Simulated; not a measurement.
# Th2Ga4, PBE: a self-consistent calculation at fixed positions

Program: an electronic-structure code (development build), plane waves with its own PAW datasets. The cell is strained, with displaced atoms. It was generated, and needn't be a real material.

## Input

Lengths are in Å, energies in eV and positions fractional. Keys for the starting density, mixing and convergence are left out.

```yaml
crystal:
  lattice:
    - [2.063284, 3.78196, -4.277687]
    - [-2.142327, 3.818278, -0.008062]
    - [2.098956, 3.78392, 4.297202]
  atoms:
    - { symbol: Th, position: [0.021596, 0.997983, 0.01357] }
    - { symbol: Th, position: [0.489057, 0.003944, 0.48797] }
    - { symbol: Ga, position: [0.395383, 0.340935, 0.90121] }
    - { symbol: Ga, position: [0.924331, 0.329035, 0.412054] }
    - { symbol: Ga, position: [0.093944, 0.711028, 0.562291] }
    - { symbol: Ga, position: [0.590412, 0.644848, 0.079193] }
kpoints:
  mp_grid: { grid: [3, 5, 3], shift: [0.0, 0.5, 0.5] }
magnetization:
  spin_polarized: false
scf:
  occupations: { method: fermi_dirac }
  lower_state_search: "off"
hamiltonian:
  pseudopotentials: { kind: paw }
  xc: pbe
basis:
  ecutwfc: 420
```

## Result

- Free energy: -41602.7440 eV per cell, -6933.7907 eV per atom (its zero depends on the PAW datasets)
- Energy extrapolated to zero smearing: -41602.7107 eV per cell
- Valence electrons: 76
- k-points at the start of the run: 23
- Spin: not polarised

Electrons near each atom are the smooth valence density's integral over a sphere (radii in Å: Th 1.40, Ga 1.40). The spheres may overlap, only waves up to 11 Å⁻¹ are summed, and the values aren't ionic charges.

| Atom | Electrons |
|---|---|
| Th 1 | 8.47 |
| Th 2 | 8.45 |
| Ga 3 | 12.26 |
| Ga 4 | 12.30 |
| Ga 5 | 12.37 |
| Ga 6 | 12.24 |

Long-wave Fourier components of the smooth valence density, as its integral over the cell times exp(-iG·r), in electrons:

| h k l | d, Å | Re | Im |
|---|---|---|---|
| 0 0 1 | 5.593 | -0.96 | -1.82 |
| 1 0 0 | 5.552 | 0.92 | -3.71 |
| 1 0 -1 | 4.287 | -29.2 | 2.93 |
| 1 1 0 | 3.905 | 3.33 | -1.60 |
| 0 1 1 | 3.892 | -3.27 | -0.75 |
| 1 1 1 | 3.800 | -11.7 | -0.89 |
| 0 1 0 | 3.717 | -8.12 | 0.34 |
| 1 0 1 | 3.666 | -8.14 | -1.49 |
| 0 1 2 | 2.845 | 24.5 | 1.66 |
| 2 1 0 | 2.843 | 27.4 | -1.81 |
| 1 1 -1 | 2.819 | 20.9 | -1.35 |
| 1 -1 -1 | 2.799 | 24.5 | -0.89 |
| 0 0 2 | 2.797 | 23.9 | 2.53 |
| 2 0 0 | 2.776 | 20.2 | -0.84 |

This state isn't known to be the ground state.
